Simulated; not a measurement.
# SiC2NH9, r2SCAN: a self-consistent calculation at fixed positions

Program: an electronic-structure code (development build), plane waves with its own PAW datasets. The system is an isolated atom, molecule or cluster in a periodic box.

## Input

Lengths are in Å, energies in eV and positions fractional. Keys for the starting density, mixing and convergence are left out.

```yaml
crystal:
  lattice:
    - [12.328597, 0.0, 0.0]
    - [0.0, 12.41978, 0.0]
    - [0.0, 0.0, 13.621357]
  atoms:
    - { symbol: Si, position: [0.438653324, 0.521601964, 0.43356677] }
    - { symbol: C, position: [0.573116811, 0.512300848, 0.44475881] }
    - { symbol: "N", position: [0.611654947, 0.426511272, 0.515830773] }
    - { symbol: C, position: [0.587628535, 0.467853439, 0.616925565] }
    - { symbol: H, position: [0.400761107, 0.520514937, 0.33715111] }
    - { symbol: H, position: [0.372504314, 0.441101362, 0.488912287] }
    - { symbol: H, position: [0.40259742, 0.630230529, 0.460856938] }
    - { symbol: H, position: [0.619097929, 0.489861191, 0.373768498] }
    - { symbol: H, position: [0.6156314, 0.597297976, 0.473887992] }
    - { symbol: H, position: [0.553948332, 0.369769471, 0.502828721] }
    - { symbol: H, position: [0.626758335, 0.53752714, 0.629645712] }
    - { symbol: H, position: [0.627495686, 0.421182643, 0.66284889] }
    - { symbol: H, position: [0.503671075, 0.482057946, 0.633697775] }
kpoints:
  mp_grid: { grid: [1, 1, 1], shift: [0.0, 0.0, 0.0] }
magnetization:
  spin_polarized: true
scf:
  occupations: { method: fermi_dirac }
hamiltonian:
  pseudopotentials: { kind: paw }
  xc: r2scan
total_charge: -1
basis:
  ecutwfc: 500
```

## Result

- Free energy: -1670.8332 eV per cell, -128.5256 eV per atom (its zero depends on the PAW datasets)
- Energy extrapolated to zero smearing: -1670.8070 eV per cell
- Valence electrons: 27
- k-points at the start of the run: 1
- Spin: collinear, with every site's spin moment under 0.01 μB

Electrons near each atom are the smooth valence density's integral over a sphere (radii in Å: Si 1.40, C 1.06, N 1.02, H 0.66). The spheres may overlap, only waves up to 11 Å⁻¹ are summed, and the values aren't ionic charges.

| Atom | Electrons |
|---|---|
| Si 1 | 4.67 |
| C 2 | 4.53 |
| N 3 | 5.39 |
| C 4 | 4.90 |
| H 5 | 0.79 |
| H 6 | 0.73 |
| H 7 | 0.75 |
| H 8 | 0.80 |
| H 9 | 0.72 |
| H 10 | 0.99 |
| H 11 | 1.00 |
| H 12 | 1.03 |
| H 13 | 0.90 |

Long-wave Fourier components of the smooth valence density, as its integral over the cell times exp(-iG·r), in electrons:

| h k l | d, Å | Re | Im |
|---|---|---|---|
| 0 0 1 | 13.621 | -21.8 | 0.52 |
| 0 1 0 | 12.420 | -23.4 | -2.23 |
| 1 0 0 | 12.329 | -20.8 | 6.69 |
| 0 1 1 | 9.178 | 21.1 | 1.48 |
| 0 1 -1 | 9.178 | 17.9 | 2.40 |
| 1 0 1 | 9.141 | 14.6 | -5.96 |
| 1 0 -1 | 9.141 | 20.2 | -5.35 |
| 1 1 0 | 8.750 | 21.0 | -4.48 |
| 1 -1 0 | 8.750 | 16.6 | -7.77 |
| 1 1 1 | 7.362 | -16.3 | 4.44 |
| 1 1 -1 | 7.362 | -18.8 | 3.04 |
| 1 -1 1 | 7.362 | -9.90 | 6.46 |
| 1 -1 -1 | 7.362 | -17.6 | 6.73 |
| 0 0 2 | 6.811 | 12.3 | 0.05 |

This state isn't known to be the ground state.
